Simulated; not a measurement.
# Nd2Rh2Mg10, r2SCAN: a self-consistent calculation at fixed positions

Program: an electronic-structure code (development build), plane waves with its own PAW datasets. The cell is a known structure type with other elements put in, at an estimated volume. It was generated, and needn't be a real material.

## Input

Lengths are in Å, energies in eV and positions fractional. Keys for the starting density, mixing and convergence are left out.

```yaml
crystal:
  lattice:
    - [4.517077, 0.0, 0.0]
    - [2.258538, -5.032771, 0.0]
    - [0.0, 0.0, -13.899799]
  atoms:
    - { symbol: Nd, position: [0.60948, 0.78104, 0.75] }
    - { symbol: Nd, position: [0.39052, 0.21896, 0.25] }
    - { symbol: Rh, position: [0.3254, 0.3492, 0.75] }
    - { symbol: Rh, position: [0.6746, 0.6508, 0.25] }
    - { symbol: Mg, position: [0.9031, 0.1938, 0.8586] }
    - { symbol: Mg, position: [0.0969, 0.8062, 0.3586] }
    - { symbol: Mg, position: [0.0969, 0.8062, 0.1414] }
    - { symbol: Mg, position: [0.9031, 0.1938, 0.6414] }
    - { symbol: Mg, position: [0.2067, 0.5866, 0.92338] }
    - { symbol: Mg, position: [0.7933, 0.4134, 0.42338] }
    - { symbol: Mg, position: [0.7933, 0.4134, 0.07662] }
    - { symbol: Mg, position: [0.2067, 0.5866, 0.57662] }
    - { symbol: Mg, position: [0.5, 0.0, 0.0] }
    - { symbol: Mg, position: [0.5, 0.0, 0.5] }
kpoints:
  mp_grid: { grid: [5, 4, 2], shift: [0.5, 0.5, 0.5] }
magnetization:
  spin_polarized: false
scf:
  occupations: { method: fermi_dirac }
  lower_state_search: standard
hamiltonian:
  pseudopotentials: { kind: paw }
  xc: r2scan
basis:
  ecutwfc: 500
```

## Result

- Free energy: -46783.0842 eV per cell, -3341.6489 eV per atom (its zero depends on the PAW datasets)
- Energy extrapolated to zero smearing: -46782.6410 eV per cell
- Valence electrons: 162
- k-points at the start of the run: 10
- Spin: not polarised

Electrons near each atom are the smooth valence density's integral over a sphere (radii in Å: Nd 1.40, Rh 1.40, Mg 1.40). The spheres may overlap, only waves up to 11 Å⁻¹ are summed, and the values aren't ionic charges.

| Atom | Electrons |
|---|---|
| Nd 1 | 11.51 |
| Nd 2 | 11.51 |
| Rh 3 | 16.28 |
| Rh 4 | 16.28 |
| Mg 5 | 8.98 |
| Mg 6 | 8.98 |
| Mg 7 | 8.98 |
| Mg 8 | 8.98 |
| Mg 9 | 8.95 |
| Mg 10 | 8.95 |
| Mg 11 | 8.95 |
| Mg 12 | 8.95 |
| Mg 13 | 8.85 |
| Mg 14 | 8.85 |

Long-wave Fourier components of the smooth valence density, as its integral over the cell times exp(-iG·r), in electrons:

| h k l | d, Å | Re | Im |
|---|---|---|---|
| 0 0 2 | 6.950 | -23.2 | 0.00 |
| 0 1 0 | 5.033 | -13.3 | 0.00 |
| 0 1 1 | 4.732 | 19.9 | 0.00 |
| 0 1 -1 | 4.732 | -19.9 | 0.00 |
| 1 0 0 | 4.121 | -6.96 | 0.00 |
| 1 1 0 | 4.121 | -6.96 | 0.00 |
| 0 1 2 | 4.076 | 10.1 | 0.00 |
| 0 1 -2 | 4.076 | 10.1 | 0.00 |
| 1 0 1 | 3.951 | 12.2 | 0.00 |
| 1 0 -1 | 3.951 | -12.2 | 0.00 |
| 1 1 1 | 3.951 | -12.2 | 0.00 |
| 1 1 -1 | 3.951 | 12.2 | 0.00 |
| 1 0 2 | 3.545 | 7.58 | 0.00 |
| 1 0 -2 | 3.545 | 7.58 | 0.00 |

This state isn't known to be the ground state.
